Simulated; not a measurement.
# Re2Ga2Si2, PBE with spin-orbit coupling: a self-consistent calculation at fixed positions

Program: an electronic-structure code (development build), plane waves with its own PAW datasets. The cell is strained, with displaced atoms. It was generated, and needn't be a real material.

## Input

Lengths are in Å, energies in eV and positions fractional. Keys for the starting density, mixing and convergence are left out.

```yaml
crystal:
  lattice:
    - [3.150198, 0.00213, 0.003157]
    - [0.00213, 3.156482, 0.0]
    - [0.007961, 1.0e-06, 7.924376]
  atoms:
    - { symbol: Re, position: [0.740481, 0.733543, 0.743415] }
    - { symbol: Re, position: [0.269129, 0.20797, 0.279022] }
    - { symbol: Ga, position: [0.274906, 0.284787, 0.904752] }
    - { symbol: Ga, position: [0.709356, 0.824517, 0.088172] }
    - { symbol: Si, position: [0.715726, 0.717958, 0.408826] }
    - { symbol: Si, position: [0.231665, 0.202424, 0.553755] }
kpoints:
  mp_grid: { grid: [6, 6, 3], shift: [0.0, 0.0, 0.0] }
magnetization:
  noncollinear: true
  spin_orbit: true
scf:
  occupations: { method: fermi_dirac, width: 0.0798 }
hamiltonian:
  pseudopotentials: { kind: paw_fr }
  xc: pbe
basis:
  ecutwfc: 420
```

## Result

- Free energy: -30627.3018 eV per cell, -5104.5503 eV per atom (its zero depends on the PAW datasets)
- Energy extrapolated to zero smearing: -30627.2969 eV per cell
- Valence electrons: 64
- k-points at the start of the run: 56
- Spin: spinor wavefunctions, with every site's spin moment under 0.01 μB

Electrons near each atom are the smooth valence density's integral over a sphere (radii in Å: Re 1.40, Ga 1.40, Si 1.40). The spheres may overlap, only waves up to 11 Å⁻¹ are summed, and the values aren't ionic charges.

| Atom | Electrons |
|---|---|
| Re 1 | 13.90 |
| Re 2 | 14.36 |
| Ga 3 | 12.69 |
| Ga 4 | 12.63 |
| Si 5 | 4.40 |
| Si 6 | 4.23 |

Long-wave Fourier components of the smooth valence density, as its integral over the cell times exp(-iG·r), in electrons:

| h k l | d, Å | Re | Im |
|---|---|---|---|
| 0 0 1 | 7.924 | 11.4 | -0.01 |
| 0 0 2 | 3.962 | -9.52 | 3.90 |
| 0 1 0 | 3.156 | 3.74 | -0.53 |
| 1 0 0 | 3.150 | -5.58 | -0.21 |
| 0 1 -1 | 2.932 | 7.06 | 6.74 |
| 0 1 1 | 2.932 | -4.35 | -5.23 |
| 1 0 1 | 2.929 | -8.32 | 2.40 |
| 1 0 -1 | 2.925 | 2.71 | 0.25 |
| 0 0 3 | 2.642 | 1.72 | -1.30 |
| 0 1 -2 | 2.469 | -15.7 | 4.05 |
| 0 1 2 | 2.469 | 16.0 | -4.84 |
| 1 0 2 | 2.468 | 16.3 | 0.20 |
| 1 0 -2 | 2.463 | -16.8 | -0.27 |
| 1 1 0 | 2.231 | -25.8 | 2.42 |

This state isn't known to be the ground state.
